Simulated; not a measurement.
# BrBi2O4Pr, PBE: a self-consistent calculation at fixed positions

Program: an electronic-structure code (development build), plane waves with its own PAW datasets. The cell is a known structure type with other elements put in, then strained and with its atoms displaced. It was generated, and needn't be a real material.

## Input

Lengths are in Å, energies in eV and positions fractional. Keys for the starting density, mixing and convergence are left out.

```yaml
crystal:
  lattice:
    - [3.921068, -0.036457, -0.022756]
    - [-0.036457, 3.991334, 0.010189]
    - [-0.053979, 0.02417, 9.405747]
  atoms:
    - { symbol: Br, position: [0.975985, 0.062857, 0.531151] }
    - { symbol: Bi, position: [0.525308, 0.488724, 0.73943] }
    - { symbol: Bi, position: [0.423685, 0.507934, 0.274306] }
    - { symbol: O, position: [0.522752, 0.999994, 0.873856] }
    - { symbol: O, position: [0.022267, 0.551673, 0.874898] }
    - { symbol: O, position: [0.470121, 0.022345, 0.106909] }
    - { symbol: O, position: [0.999808, 0.493272, 0.147527] }
    - { symbol: Pr, position: [0.015533, 0.002232, 0.001626] }
kpoints:
  mp_grid: { grid: [5, 5, 2], shift: [0.0, 0.0, 0.0] }
magnetization:
  spin_polarized: false
scf:
  occupations: { method: fermi_dirac }
  lower_state_search: "off"
hamiltonian:
  pseudopotentials: { kind: paw }
  xc: pbe
basis:
  ecutwfc: 420
```

## Result

- Free energy: -36783.3528 eV per cell, -4597.9191 eV per atom (its zero depends on the PAW datasets)
- Energy extrapolated to zero smearing: -36783.1586 eV per cell
- Valence electrons: 74
- k-points at the start of the run: 26
- Spin: not polarised

Electrons near each atom are the smooth valence density's integral over a sphere (radii in Å: Br 1.40, Bi 1.40, O 0.95, Pr 1.40). The spheres may overlap, only waves up to 11 Å⁻¹ are summed, and the values aren't ionic charges.

| Atom | Electrons |
|---|---|
| Br 1 | 6.04 |
| Bi 2 | 12.60 |
| Bi 3 | 12.70 |
| O 4 | 5.67 |
| O 5 | 5.68 |
| O 6 | 5.70 |
| O 7 | 5.69 |
| Pr 8 | 10.81 |

Long-wave Fourier components of the smooth valence density, as its integral over the cell times exp(-iG·r), in electrons:

| h k l | d, Å | Re | Im |
|---|---|---|---|
| 0 0 1 | 9.405 | 18.8 | 1.23 |
| 0 0 2 | 4.703 | -8.39 | 0.15 |
| 0 1 0 | 3.991 | -7.84 | -1.27 |
| 1 0 0 | 3.920 | -6.62 | -4.02 |
| 0 1 1 | 3.680 | 6.45 | 3.48 |
| 0 1 -1 | 3.667 | 7.11 | 0.14 |
| 1 0 -1 | 3.633 | 10.9 | -0.20 |
| 1 0 1 | 3.604 | -1.89 | -2.67 |
| 0 0 3 | 3.135 | -4.30 | 1.52 |
| 0 1 2 | 3.050 | 23.0 | -3.35 |
| 0 1 -2 | 3.035 | 28.7 | 1.19 |
| 1 0 -2 | 3.028 | 20.0 | 4.19 |
| 1 0 2 | 2.994 | 20.9 | -0.48 |
| 1 -1 0 | 2.823 | 3.71 | 1.48 |

This state isn't known to be the ground state.
